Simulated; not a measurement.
# PrRbO2, PBE: a self-consistent calculation at fixed positions

Program: an electronic-structure code (development build), plane waves with its own PAW datasets. The cell is a crystal's, with a point defect. It was generated, and needn't be a real material.

## Input

Lengths are in Å, energies in eV and positions fractional. Keys for the starting density, mixing and convergence are left out.

```yaml
crystal:
  lattice:
    - [1.812237, 3.165077, 0.014906]
    - [-1.803105, 3.159804, -0.000639]
    - [0.024845, -2.093516, 6.587406]
  atoms:
    - { symbol: Pr, position: [0.510992, 0.500274, 0.497815] }
    - { symbol: Rb, position: [0.997787, 0.996774, 0.999838] }
    - { symbol: O, position: [0.217892, 0.215821, 0.665047] }
    - { symbol: O, position: [0.777673, 0.784405, 0.336465] }
kpoints:
  mp_grid: { grid: [6, 6, 3], shift: [0.0, 0.0, 0.0] }
magnetization:
  spin_polarized: false
scf:
  occupations: { method: cold, width: 0.1844 }
  lower_state_search: "off"
hamiltonian:
  pseudopotentials: { kind: paw }
  xc: pbe
basis:
  ecutwfc: 420
```

## Result

- Free energy: -11341.2246 eV per cell, -2835.3061 eV per atom (its zero depends on the PAW datasets)
- Energy extrapolated to zero smearing: -11341.1784 eV per cell
- Valence electrons: 34
- k-points at the start of the run: 56
- Spin: not polarised

Electrons near each atom are the smooth valence density's integral over a sphere (radii in Å: Pr 1.40, Rb 1.40, O 0.95). The spheres may overlap, only waves up to 11 Å⁻¹ are summed, and the values aren't ionic charges.

| Atom | Electrons |
|---|---|
| Pr 1 | 10.59 |
| Rb 2 | 7.50 |
| O 3 | 5.64 |
| O 4 | 5.65 |

Long-wave Fourier components of the smooth valence density, as its integral over the cell times exp(-iG·r), in electrons:

| h k l | d, Å | Re | Im |
|---|---|---|---|
| 0 0 1 | 6.592 | -9.21 | -0.10 |
| 0 0 2 | 3.296 | 6.41 | 0.23 |
| 1 1 -1 | 3.121 | -0.27 | 0.67 |
| 1 0 0 | 3.108 | 0.22 | 0.49 |
| 0 1 0 | 3.094 | 0.47 | 0.09 |
| 1 1 0 | 3.016 | 1.41 | -0.37 |
| 0 1 -1 | 2.993 | 1.11 | -0.04 |
| 1 0 -1 | 2.987 | 1.17 | -0.57 |
| 1 0 1 | 2.664 | 14.5 | -0.14 |
| 1 1 -2 | 2.659 | 14.8 | -0.20 |
| 0 1 1 | 2.641 | 14.2 | 0.10 |
| 1 1 1 | 2.475 | 5.22 | 0.40 |
| 0 1 -2 | 2.463 | 4.81 | 0.23 |
| 1 0 -2 | 2.449 | 4.94 | 0.57 |

This state isn't known to be the ground state.
